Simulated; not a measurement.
# Ba2CaMoO6, PBEsol with spin-orbit coupling: a self-consistent calculation at fixed positions

Program: an electronic-structure code (development build), plane waves with its own PAW datasets. The cell matches entry 1563078 of the Crystallography Open Database, at 0.978 times its volume per atom.

## Input

Lengths are in Å, energies in eV and positions fractional. Keys for the starting density, mixing and convergence are left out.

```yaml
crystal:
  lattice:
    - [0.0, 4.158955, 4.158955]
    - [4.158955, 0.0, 4.158955]
    - [4.158955, 4.158955, 0.0]
  atoms:
    - { symbol: Ba, position: [0.25, 0.25, 0.25] }
    - { symbol: Ba, position: [0.75, 0.75, 0.75] }
    - { symbol: Ca, position: [0.0, 0.0, 0.0] }
    - { symbol: Mo, position: [0.5, 0.5, 0.5] }
    - { symbol: O, position: [0.72814, 0.27186, 0.27186] }
    - { symbol: O, position: [0.27186, 0.72814, 0.27186] }
    - { symbol: O, position: [0.27186, 0.72814, 0.72814] }
    - { symbol: O, position: [0.72814, 0.27186, 0.72814] }
    - { symbol: O, position: [0.27186, 0.27186, 0.72814] }
    - { symbol: O, position: [0.72814, 0.72814, 0.27186] }
kpoints:
  mp_grid: { grid: [4, 4, 4], shift: [0.0, 0.0, 0.0] }
magnetization:
  noncollinear: true
  spin_orbit: true
scf:
  occupations: { method: fermi_dirac, width: 0.0271 }
hamiltonian:
  pseudopotentials: { kind: paw_fr }
  xc: pbesol
basis:
  ecutwfc: 420
```

## Result

- Free energy: -21804.4468 eV per cell, -2180.4447 eV per atom (its zero depends on the PAW datasets)
- Energy extrapolated to zero smearing: -21804.4468 eV per cell
- Valence electrons: 80
- k-points at the start of the run: 8
- Spin: spinor wavefunctions, with every site's spin moment under 0.01 μB

Electrons near each atom are the smooth valence density's integral over a sphere (radii in Å: Ba 1.40, Ca 1.40, Mo 1.40, O 0.95). The spheres may overlap, only waves up to 11 Å⁻¹ are summed, and the values aren't ionic charges.

| Atom | Electrons |
|---|---|
| Ba 1 | 7.36 |
| Ba 2 | 7.36 |
| Ca 3 | 8.88 |
| Mo 4 | 14.04 |
| O 5 | 5.71 |
| O 6 | 5.71 |
| O 7 | 5.71 |
| O 8 | 5.71 |
| O 9 | 5.71 |
| O 10 | 5.71 |

Long-wave Fourier components of the smooth valence density, as its integral over the cell times exp(-iG·r), in electrons:

| h k l | d, Å | Re | Im |
|---|---|---|---|
| 1 1 1 | 4.802 | -7.36 | 0.00 |
| 0 0 1 | 4.802 | -7.36 | 0.00 |
| 0 1 0 | 4.802 | -7.36 | 0.00 |
| 1 0 0 | 4.802 | -7.36 | 0.00 |
| 0 1 1 | 4.159 | 16.9 | 0.00 |
| 1 0 1 | 4.159 | 16.9 | 0.00 |
| 1 1 0 | 4.159 | 16.9 | 0.00 |
| 0 1 -1 | 2.941 | 11.2 | 0.00 |
| 1 0 -1 | 2.941 | 11.2 | 0.00 |
| 1 1 2 | 2.941 | 11.2 | 0.00 |
| 1 2 1 | 2.941 | 11.2 | 0.00 |
| 1 -1 0 | 2.941 | 11.2 | 0.00 |
| 2 1 1 | 2.941 | 11.2 | 0.00 |
| 0 2 1 | 2.508 | -0.27 | 0.00 |

This state isn't known to be the ground state.
